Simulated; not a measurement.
# N2Zr2H8, a composed functional: a self-consistent calculation at fixed positions

Program: an electronic-structure code (development build), plane waves with its own PAW datasets. The cell is a known structure type with other elements put in, at an estimated volume. It was generated, and needn't be a real material.

## Input

Lengths are in Å, energies in eV and positions fractional. Keys for the starting density, mixing and convergence are left out.

```yaml
crystal:
  lattice:
    - [5.294657, 0.0, 0.0]
    - [0.0, 5.294657, 0.0]
    - [0.0, 0.0, 3.758789]
  atoms:
    - { symbol: "N", position: [0.0, 0.0, 0.0] }
    - { symbol: "N", position: [0.5, 0.5, 0.0] }
    - { symbol: Zr, position: [0.0, 0.5, 0.47] }
    - { symbol: Zr, position: [0.5, 0.0, 0.53] }
    - { symbol: H, position: [0.0, 0.147, 0.147] }
    - { symbol: H, position: [0.353, 0.5, 0.147] }
    - { symbol: H, position: [0.0, 0.853, 0.147] }
    - { symbol: H, position: [0.647, 0.5, 0.147] }
    - { symbol: H, position: [0.5, 0.353, 0.853] }
    - { symbol: H, position: [0.853, 0.0, 0.853] }
    - { symbol: H, position: [0.5, 0.647, 0.853] }
    - { symbol: H, position: [0.147, 0.0, 0.853] }
kpoints:
  mp_grid: { grid: [4, 4, 5], shift: [0.5, 0.5, 0.0] }
magnetization:
  spin_polarized: false
scf:
  occupations: { method: fermi_dirac }
  lower_state_search: "off"
hamiltonian:
  pseudopotentials: { kind: paw }
  xc:
    exchange: { pbe: { weight: 1.0, kappa: 0.741, mu: 0.106 } }
    correlation: pbesol
basis:
  ecutwfc: 420
```

## Result

- Free energy: -9102.2241 eV per cell, -758.5187 eV per atom (its zero depends on the PAW datasets)
- Energy extrapolated to zero smearing: -9102.1366 eV per cell
- Valence electrons: 42
- k-points at the start of the run: 9
- Spin: not polarised

Electrons near each atom are the smooth valence density's integral over a sphere (radii in Å: N 1.02, Zr 1.40, H 0.66). The spheres may overlap, only waves up to 11 Å⁻¹ are summed, and the values aren't ionic charges.

| Atom | Electrons |
|---|---|
| N 1 | 5.91 |
| N 2 | 5.91 |
| Zr 3 | 9.99 |
| Zr 4 | 9.99 |
| H 5 | 1.09 |
| H 6 | 1.09 |
| H 7 | 1.09 |
| H 8 | 1.09 |
| H 9 | 1.09 |
| H 10 | 1.09 |
| H 11 | 1.09 |
| H 12 | 1.09 |

Long-wave Fourier components of the smooth valence density, as its integral over the cell times exp(-iG·r), in electrons:

| h k l | d, Å | Re | Im |
|---|---|---|---|
| 0 0 1 | 3.759 | -3.61 | 0.00 |
| 1 1 0 | 3.744 | -3.87 | 0.00 |
| 1 -1 0 | 3.744 | -3.87 | 0.00 |
| 0 1 1 | 3.065 | 0.00 | 3.00 |
| 0 1 -1 | 3.065 | 0.00 | -3.00 |
| 1 0 1 | 3.065 | 0.00 | -3.00 |
| 1 0 -1 | 3.065 | 0.00 | 3.00 |
| 1 1 1 | 2.653 | 17.5 | 0.00 |
| 1 1 -1 | 2.653 | 17.5 | 0.00 |
| 1 -1 1 | 2.653 | 17.5 | 0.00 |
| 1 -1 -1 | 2.653 | 17.5 | 0.00 |
| 0 2 0 | 2.647 | 17.6 | 0.00 |
| 2 0 0 | 2.647 | 17.6 | 0.00 |
| 0 2 1 | 2.164 | -1.36 | 0.00 |

This state isn't known to be the ground state.
